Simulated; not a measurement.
# I4F4O8, PBE: a self-consistent calculation at fixed positions

Program: an electronic-structure code (development build), plane waves with its own PAW datasets. The cell is disordered. It was generated, and needn't be a real material.

## Input

Lengths are in Å, energies in eV and positions fractional. Keys for the starting density, mixing and convergence are left out.

```yaml
crystal:
  lattice:
    - [7.710642, -0.238651, -0.258892]
    - [-0.514587, 5.365731, 0.240906]
    - [-0.395765, -1.182917, 5.800199]
  atoms:
    - { symbol: I, position: [0.924969, 0.002342, 0.509379] }
    - { symbol: I, position: [0.756875, 0.499036, 0.690682] }
    - { symbol: I, position: [0.462479, 0.28593, 0.996634] }
    - { symbol: I, position: [0.184282, 0.533409, 0.685765] }
    - { symbol: F, position: [0.818757, 0.552255, 0.265548] }
    - { symbol: F, position: [0.508302, 0.084177, 0.372311] }
    - { symbol: F, position: [0.05254, 0.721526, 0.058113] }
    - { symbol: F, position: [0.240546, 0.740674, 0.320629] }
    - { symbol: O, position: [0.800462, 0.222719, 0.029424] }
    - { symbol: O, position: [0.293776, 0.061907, 0.58496] }
    - { symbol: O, position: [0.147378, 0.00295, 0.879605] }
    - { symbol: O, position: [0.215643, 0.094089, 0.239403] }
    - { symbol: O, position: [0.521383, 0.625542, 0.381801] }
    - { symbol: O, position: [0.033359, 0.35775, 0.254679] }
    - { symbol: O, position: [0.807352, 0.841128, 0.071025] }
    - { symbol: O, position: [0.554707, 0.917131, 0.673914] }
kpoints:
  mp_grid: { grid: [3, 4, 3], shift: [0.5, 0.5, 0.5] }
magnetization:
  spin_polarized: false
scf:
  occupations: { method: fermi_dirac }
  lower_state_search: "off"
hamiltonian:
  pseudopotentials: { kind: paw }
  xc: pbe
basis:
  ecutwfc: 420
```

## Result

- Free energy: -37775.5173 eV per cell, -2360.9698 eV per atom (its zero depends on the PAW datasets)
- Energy extrapolated to zero smearing: -37775.2496 eV per cell
- Valence electrons: 144
- k-points at the start of the run: 18
- Spin: not polarised

Electrons near each atom are the smooth valence density's integral over a sphere (radii in Å: I 1.40, F 0.96, O 0.95). The spheres may overlap, only waves up to 11 Å⁻¹ are summed, and the values aren't ionic charges.

| Atom | Electrons |
|---|---|
| I 1 | 14.68 |
| I 2 | 14.69 |
| I 3 | 14.62 |
| I 4 | 14.70 |
| F 5 | 6.52 |
| F 6 | 6.49 |
| F 7 | 6.48 |
| F 8 | 6.47 |
| O 9 | 5.18 |
| O 10 | 5.17 |
| O 11 | 5.21 |
| O 12 | 5.14 |
| O 13 | 5.16 |
| O 14 | 5.15 |
| O 15 | 5.16 |
| O 16 | 5.17 |

Long-wave Fourier components of the smooth valence density, as the integral over the cell of the density times exp(-iG·r), in electrons:

| h k l | d, Å | Re | Im |
|---|---|---|---|
| 1 0 0 | 7.605 | 9.78 | -1.14 |
| 0 0 1 | 5.829 | -9.47 | 1.41 |
| 0 1 0 | 5.281 | -2.45 | -2.80 |
| 1 0 -1 | 4.905 | -3.87 | 1.21 |
| 1 -1 0 | 4.663 | -0.09 | -20.1 |
| 1 0 1 | 4.390 | -4.61 | -1.46 |
| 0 1 -1 | 4.274 | -6.77 | -1.60 |
| 1 1 0 | 4.072 | -0.17 | 5.78 |
| 2 0 0 | 3.803 | -5.86 | 2.26 |
| 1 -1 1 | 3.778 | 0.03 | -18.4 |
| 1 1 -1 | 3.675 | 1.98 | 15.5 |
| 0 1 1 | 3.631 | -4.46 | -18.8 |
| 1 -1 -1 | 3.518 | 4.04 | -16.0 |
| 2 0 -1 | 3.366 | -5.85 | 12.0 |

This state isn't known to be the ground state.
